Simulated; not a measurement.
# SbSe4Cu2Zn, PBE with spin-orbit coupling: a self-consistent calculation at fixed positions

Program: an electronic-structure code (development build), plane waves with its own PAW datasets. The cell is a known structure type with other elements put in, at an estimated volume. It was generated, and needn't be a real material.

## Input

Lengths are in Å, energies in eV and positions fractional. Keys for the starting density, mixing and convergence are left out.

```yaml
crystal:
  lattice:
    - [0.0, 5.656078, 0.0]
    - [5.656078, 0.0, 0.0]
    - [2.828039, 2.828039, -5.636887]
  atoms:
    - { symbol: Sb, position: [0.5, 0.5, 0.0] }
    - { symbol: Se, position: [0.6301, 0.6301, 0.2572] }
    - { symbol: Se, position: [0.3699, 0.8873, 0.7428] }
    - { symbol: Se, position: [0.1127, 0.1127, 0.2572] }
    - { symbol: Se, position: [0.8873, 0.3699, 0.7428] }
    - { symbol: Cu, position: [0.75, 0.25, 0.5], spin: 1, spin_axis: [0.40917, 0.40917, -0.81557] }
    - { symbol: Cu, position: [0.25, 0.75, 0.5], spin: 1, spin_axis: [0.40917, 0.40917, -0.81557] }
    - { symbol: Zn, position: [0.0, 0.0, 0.0] }
kpoints:
  mp_grid: { grid: [4, 4, 3], shift: [0.5, 0.5, 0.5] }
magnetization:
  noncollinear: true
  spin_orbit: true
scf:
  occupations: { method: fermi_dirac }
hamiltonian:
  pseudopotentials: { kind: paw_fr }
  xc: pbe
basis:
  ecutwfc: 420
```

## Result

- Free energy: -44935.5555 eV per cell, -5616.9444 eV per atom (its zero depends on the PAW datasets)
- Energy extrapolated to zero smearing: -44935.5211 eV per cell
- Valence electrons: 129
- k-points at the start of the run: 26
- Spin: spinor wavefunctions, with every site's spin moment under 0.01 μB

Electrons near each atom are the smooth valence density's integral over a sphere (radii in Å: Sb 1.40, Se 1.40, Cu 1.40, Zn 1.40). The spheres may overlap, only waves up to 11 Å⁻¹ are summed, and the values aren't ionic charges.

| Atom | Electrons |
|---|---|
| Sb 1 | 13.15 |
| Se 2 | 15.17 |
| Se 3 | 15.17 |
| Se 4 | 15.17 |
| Se 5 | 15.17 |
| Cu 6 | 18.55 |
| Cu 7 | 18.55 |
| Zn 8 | 11.41 |

Long-wave Fourier components of the smooth valence density, as its integral over the cell times exp(-iG·r), in electrons:

| h k l | d, Å | Re | Im |
|---|---|---|---|
| 0 0 1 | 5.637 | -14.4 | 0.00 |
| 0 1 0 | 5.056 | 0.46 | 0.00 |
| 0 1 1 | 5.056 | 0.46 | 0.00 |
| 1 0 0 | 5.056 | 0.46 | 0.00 |
| 1 0 1 | 5.056 | 0.46 | 0.00 |
| 1 1 1 | 3.999 | -12.0 | 0.00 |
| 1 -1 0 | 3.999 | -12.0 | 0.00 |
| 1 1 0 | 3.262 | 48.4 | -45.7 |
| 1 1 2 | 3.262 | 48.4 | 45.7 |
| 1 -1 1 | 3.262 | 48.4 | -45.7 |
| 1 -1 -1 | 3.262 | 48.4 | 45.7 |
| 0 1 2 | 3.130 | -2.31 | 0.00 |
| 0 1 -1 | 3.130 | -2.31 | 0.00 |
| 1 0 2 | 3.130 | -2.31 | 0.00 |

This state isn't known to be the ground state.
